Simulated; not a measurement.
# Al2N3Ce3Rh2, PBE: a self-consistent calculation at fixed positions

Program: an electronic-structure code (development build), plane waves with its own PAW datasets. The cell is a known structure type with other elements put in, at an estimated volume. It was generated, and needn't be a real material.

## Input

Lengths are in Å, energies in eV and positions fractional. Keys for the starting density, mixing and convergence are left out.

```yaml
crystal:
  lattice:
    - [0.0, 3.727462, 0.0]
    - [3.727462, 0.0, 0.0]
    - [1.863731, 1.863731, -10.554222]
  atoms:
    - { symbol: Al, position: [0.19767, 0.19767, 0.60466] }
    - { symbol: Al, position: [0.80233, 0.80233, 0.39534] }
    - { symbol: "N", position: [0.11431, 0.11431, 0.77138] }
    - { symbol: "N", position: [0.88569, 0.88569, 0.22862] }
    - { symbol: Ce, position: [0.37306, 0.37306, 0.25388] }
    - { symbol: Ce, position: [0.62694, 0.62694, 0.74612] }
    - { symbol: "N", position: [0.5, 0.5, 0.0] }
    - { symbol: Ce, position: [0.0, 0.0, 0.0] }
    - { symbol: Rh, position: [0.25, 0.75, 0.5] }
    - { symbol: Rh, position: [0.75, 0.25, 0.5] }
kpoints:
  mp_grid: { grid: [5, 5, 2], shift: [0.5, 0.5, 0.5] }
magnetization:
  spin_polarized: false
scf:
  occupations: { method: methfessel_paxton, width: 0.0198 }
  lower_state_search: "off"
hamiltonian:
  pseudopotentials: { kind: paw }
  xc: pbe
basis:
  ecutwfc: 420
```

## Result

- Free energy: -34765.9932 eV per cell, -3476.5993 eV per atom (its zero depends on the PAW datasets)
- Energy extrapolated to zero smearing: -34765.9930 eV per cell
- Valence electrons: 91
- k-points at the start of the run: 15
- Spin: not polarised

Electrons near each atom are the smooth valence density's integral over a sphere (radii in Å: Al 1.40, N 1.02, Ce 1.40, Rh 1.40). The spheres may overlap, only waves up to 11 Å⁻¹ are summed, and the values aren't ionic charges.

| Atom | Electrons |
|---|---|
| Al 1 | 4.57 |
| Al 2 | 4.57 |
| N 3 | 4.91 |
| N 4 | 4.91 |
| Ce 5 | 9.38 |
| Ce 6 | 9.38 |
| N 7 | 4.67 |
| Ce 8 | 9.35 |
| Rh 9 | 17.28 |
| Rh 10 | 17.28 |

Long-wave Fourier components of the smooth valence density, as its integral over the cell times exp(-iG·r), in electrons:

| h k l | d, Å | Re | Im |
|---|---|---|---|
| 0 0 1 | 10.554 | -20.3 | 0.00 |
| 0 0 2 | 5.277 | 17.4 | 0.00 |
| 0 1 0 | 3.671 | 0.25 | 0.00 |
| 0 1 1 | 3.671 | 0.25 | 0.00 |
| 1 0 0 | 3.671 | 0.25 | 0.00 |
| 1 0 1 | 3.671 | 0.25 | 0.00 |
| 0 0 3 | 3.518 | -16.0 | 0.00 |
| 0 1 2 | 3.294 | 3.93 | 0.00 |
| 0 1 -1 | 3.294 | 3.93 | 0.00 |
| 1 0 2 | 3.294 | 3.93 | 0.00 |
| 1 0 -1 | 3.294 | 3.93 | 0.00 |
| 0 1 -2 | 2.794 | 0.96 | 0.00 |
| 1 0 -2 | 2.794 | 0.96 | 0.00 |
| 0 1 3 | 2.794 | 0.96 | 0.00 |

This state isn't known to be the ground state.
